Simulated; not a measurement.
# NBiCa3, PBE: a self-consistent calculation at fixed positions

Program: an electronic-structure code (development build), plane waves with its own PAW datasets. The cell is strained, with displaced atoms. It was generated, and needn't be a real material.

## Input

Lengths are in Å, energies in eV and positions fractional. Keys for the starting density, mixing and convergence are left out.

```yaml
crystal:
  lattice:
    - [4.787109, -0.038912, -0.036093]
    - [-0.038912, 4.873946, -0.012585]
    - [-0.036093, -0.012585, 4.86581]
  atoms:
    - { symbol: "N", position: [0.483829, 0.47104, 0.505471] }
    - { symbol: Bi, position: [0.00919, 0.004328, 0.982727] }
    - { symbol: Ca, position: [0.976614, 0.477152, 0.474685] }
    - { symbol: Ca, position: [0.498567, 0.023322, 0.473068] }
    - { symbol: Ca, position: [0.515776, 0.545858, 0.94819] }
kpoints:
  mp_grid: { grid: [4, 4, 4], shift: [0.5, 0.5, 0.5] }
magnetization:
  spin_polarized: false
scf:
  occupations: { method: fermi_dirac }
  lower_state_search: "off"
hamiltonian:
  pseudopotentials: { kind: paw }
  xc: pbe
basis:
  ecutwfc: 420
```

## Result

- Free energy: -18235.8011 eV per cell, -3647.1602 eV per atom (its zero depends on the PAW datasets)
- Energy extrapolated to zero smearing: -18235.8010 eV per cell
- Valence electrons: 50
- k-points at the start of the run: 32
- Spin: not polarised

Electrons near each atom are the smooth valence density's integral over a sphere (radii in Å: N 1.02, Bi 1.40, Ca 1.40). The spheres may overlap, only waves up to 11 Å⁻¹ are summed, and the values aren't ionic charges.

| Atom | Electrons |
|---|---|
| N 1 | 4.80 |
| Bi 2 | 13.03 |
| Ca 3 | 8.59 |
| Ca 4 | 8.64 |
| Ca 5 | 8.64 |

Long-wave Fourier components of the smooth valence density, as its integral over the cell times exp(-iG·r), in electrons:

| h k l | d, Å | Re | Im |
|---|---|---|---|
| 0 1 0 | 4.873 | -0.28 | -1.20 |
| 0 0 1 | 4.865 | -0.93 | 1.37 |
| 1 0 0 | 4.786 | -0.76 | 0.66 |
| 0 1 -1 | 3.452 | 8.17 | 5.10 |
| 1 -1 0 | 3.443 | 6.84 | -0.42 |
| 1 0 -1 | 3.438 | 7.19 | 0.69 |
| 0 1 1 | 3.434 | 6.50 | 2.81 |
| 1 1 0 | 3.388 | 6.43 | -2.90 |
| 1 0 1 | 3.387 | 7.09 | -1.43 |
| 1 -1 -1 | 2.820 | 19.8 | -2.49 |
| 1 -1 1 | 2.801 | 18.9 | 6.13 |
| 1 1 -1 | 2.799 | 18.3 | -6.83 |
| 1 1 1 | 2.761 | 19.2 | 1.49 |
| 0 2 0 | 2.437 | 21.4 | -1.81 |

This state isn't known to be the ground state.
